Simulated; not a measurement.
# Rh6CaAs4, PBE: a self-consistent calculation at fixed positions

Program: an electronic-structure code (development build), plane waves with its own PAW datasets. The cell is a slab in vacuum. It was generated, and needn't be a real material.

## Input

Lengths are in Å, energies in eV and positions fractional. Keys for the starting density, mixing and convergence are left out.

```yaml
crystal:
  lattice:
    - [7.584995, 0.0, 0.0]
    - [-3.269475, -6.227399, 0.0]
    - [0.0, 0.0, 13.045218]
  atoms:
    - { symbol: Rh, position: [0.425688, 0.54509, 0.197551] }
    - { symbol: Rh, position: [0.479865, 0.954168, 0.208664] }
    - { symbol: Rh, position: [0.071159, 0.540358, 0.21053] }
    - { symbol: Ca, position: [0.967378, 0.003802, 0.217025] }
    - { symbol: As, position: [0.171006, 0.793734, 0.061067] }
    - { symbol: As, position: [0.193995, 0.407785, 0.058606] }
    - { symbol: As, position: [0.620217, 0.821833, 0.058058] }
    - { symbol: As, position: [0.690886, 0.313825, 0.217135] }
    - { symbol: Rh, position: [0.772349, 0.173477, 0.073503] }
    - { symbol: Rh, position: [0.783928, 0.581445, 0.067553] }
    - { symbol: Rh, position: [0.438731, 0.241086, 0.055865] }
kpoints:
  mp_grid: { grid: [3, 3, 1], shift: [0.5, 0.5, 0.0] }
magnetization:
  spin_polarized: false
scf:
  occupations: { method: fermi_dirac }
  lower_state_search: "off"
hamiltonian:
  pseudopotentials: { kind: paw }
  xc: pbe
basis:
  ecutwfc: 420
```

## Result

- Free energy: -59655.8118 eV per cell, -5423.2556 eV per atom (its zero depends on the PAW datasets)
- Energy extrapolated to zero smearing: -59655.6466 eV per cell
- Valence electrons: 172
- k-points at the start of the run: 5
- Spin: not polarised

Electrons near each atom are the smooth valence density's integral over a sphere (radii in Å: Rh 1.40, Ca 1.40, As 1.40). The spheres may overlap, only waves up to 11 Å⁻¹ are summed, and the values aren't ionic charges.

| Atom | Electrons |
|---|---|
| Rh 1 | 16.15 |
| Rh 2 | 16.23 |
| Rh 3 | 16.16 |
| Ca 4 | 8.33 |
| As 5 | 13.89 |
| As 6 | 14.03 |
| As 7 | 14.29 |
| As 8 | 14.37 |
| Rh 9 | 16.48 |
| Rh 10 | 16.17 |
| Rh 11 | 16.04 |

Long-wave Fourier components of the smooth valence density, as its integral over the cell times exp(-iG·r), in electrons:

| h k l | d, Å | Re | Im |
|---|---|---|---|
| 0 0 1 | 13.045 | 105 | -107 |
| 1 0 0 | 6.716 | -19.5 | 7.91 |
| 0 0 2 | 6.523 | 1.93 | -94.4 |
| 1 -1 0 | 6.234 | -26.0 | 4.77 |
| 0 1 0 | 6.227 | -18.8 | -3.65 |
| 1 0 1 | 5.971 | -6.85 | 18.9 |
| 1 0 -1 | 5.971 | -15.6 | -6.92 |
| 1 -1 1 | 5.625 | -2.33 | 22.6 |
| 1 -1 -1 | 5.625 | -14.8 | -22.7 |
| 0 1 1 | 5.620 | -12.2 | 11.3 |
| 0 1 -1 | 5.620 | -8.12 | -15.5 |
| 1 0 2 | 4.679 | 8.12 | 13.6 |
| 1 0 -2 | 4.679 | -3.56 | -7.94 |
| 1 -1 2 | 4.507 | 18.5 | 4.65 |

This state isn't known to be the ground state.
